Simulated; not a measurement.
# F6Rb3Y, PBE: a self-consistent calculation at fixed positions

Program: an electronic-structure code (development build), plane waves with its own PAW datasets. The cell is disordered. It was generated, and needn't be a real material.

## Input

Lengths are in Å, energies in eV and positions fractional. Keys for the starting density, mixing and convergence are left out.

```yaml
crystal:
  lattice:
    - [6.895348, -0.062016, -0.296408]
    - [-1.3904, 5.523054, -0.482897]
    - [1.021628, 0.203179, 5.601547]
  atoms:
    - { symbol: F, position: [0.115512, 0.390068, 0.993087] }
    - { symbol: F, position: [0.081227, 0.068755, 0.734823] }
    - { symbol: Rb, position: [0.895088, 0.076041, 0.318363] }
    - { symbol: Rb, position: [0.519327, 0.159056, 0.965803] }
    - { symbol: Rb, position: [0.35079, 0.457055, 0.534875] }
    - { symbol: F, position: [0.51504, 0.933619, 0.531064] }
    - { symbol: F, position: [0.189089, 0.846648, 0.162659] }
    - { symbol: F, position: [0.299296, 0.609293, 0.11403] }
    - { symbol: F, position: [0.505595, 0.811281, 0.24674] }
    - { symbol: "Y", position: [0.892993, 0.626816, 0.700112] }
kpoints:
  mp_grid: { grid: [3, 3, 3], shift: [0.5, 0.5, 0.5] }
magnetization:
  spin_polarized: false
scf:
  occupations: { method: fermi_dirac }
  lower_state_search: "off"
hamiltonian:
  pseudopotentials: { kind: paw }
  xc: pbe
basis:
  ecutwfc: 420
```

## Result

- Free energy: -18494.2530 eV per cell, -1849.4253 eV per atom (its zero depends on the PAW datasets)
- Energy extrapolated to zero smearing: -18494.1141 eV per cell
- Valence electrons: 80
- k-points at the start of the run: 14
- Spin: not polarised

Electrons near each atom are the smooth valence density's integral over a sphere (radii in Å: F 0.96, Rb 1.40, Y 1.40). The spheres may overlap, only waves up to 11 Å⁻¹ are summed, and the values aren't ionic charges.

| Atom | Electrons |
|---|---|
| F 1 | 6.61 |
| F 2 | 6.63 |
| Rb 3 | 7.50 |
| Rb 4 | 7.48 |
| Rb 5 | 7.50 |
| F 6 | 6.66 |
| F 7 | 6.66 |
| F 8 | 6.59 |
| F 9 | 6.62 |
| Y 10 | 8.58 |

Long-wave Fourier components of the smooth valence density, as its integral over the cell times exp(-iG·r), in electrons:

| h k l | d, Å | Re | Im |
|---|---|---|---|
| 1 0 0 | 6.640 | -0.95 | -14.7 |
| 0 0 1 | 5.634 | 2.57 | -3.87 |
| 0 1 0 | 5.527 | 5.77 | 6.54 |
| 1 -1 0 | 4.856 | -5.33 | 12.8 |
| 1 0 1 | 4.570 | -1.57 | -0.66 |
| 0 1 -1 | 4.071 | -14.1 | 1.33 |
| 1 0 -1 | 4.066 | 9.59 | -18.1 |
| 1 -1 1 | 3.962 | 7.54 | 6.21 |
| 0 1 1 | 3.831 | 4.29 | -8.73 |
| 1 1 0 | 3.823 | -1.26 | 1.15 |
| 1 -1 -1 | 3.448 | -21.2 | -10.8 |
| 2 0 0 | 3.320 | 12.0 | 0.39 |
| 2 -1 0 | 3.203 | 19.4 | -7.29 |
| 1 1 1 | 3.202 | 1.05 | -9.58 |

This state isn't known to be the ground state.
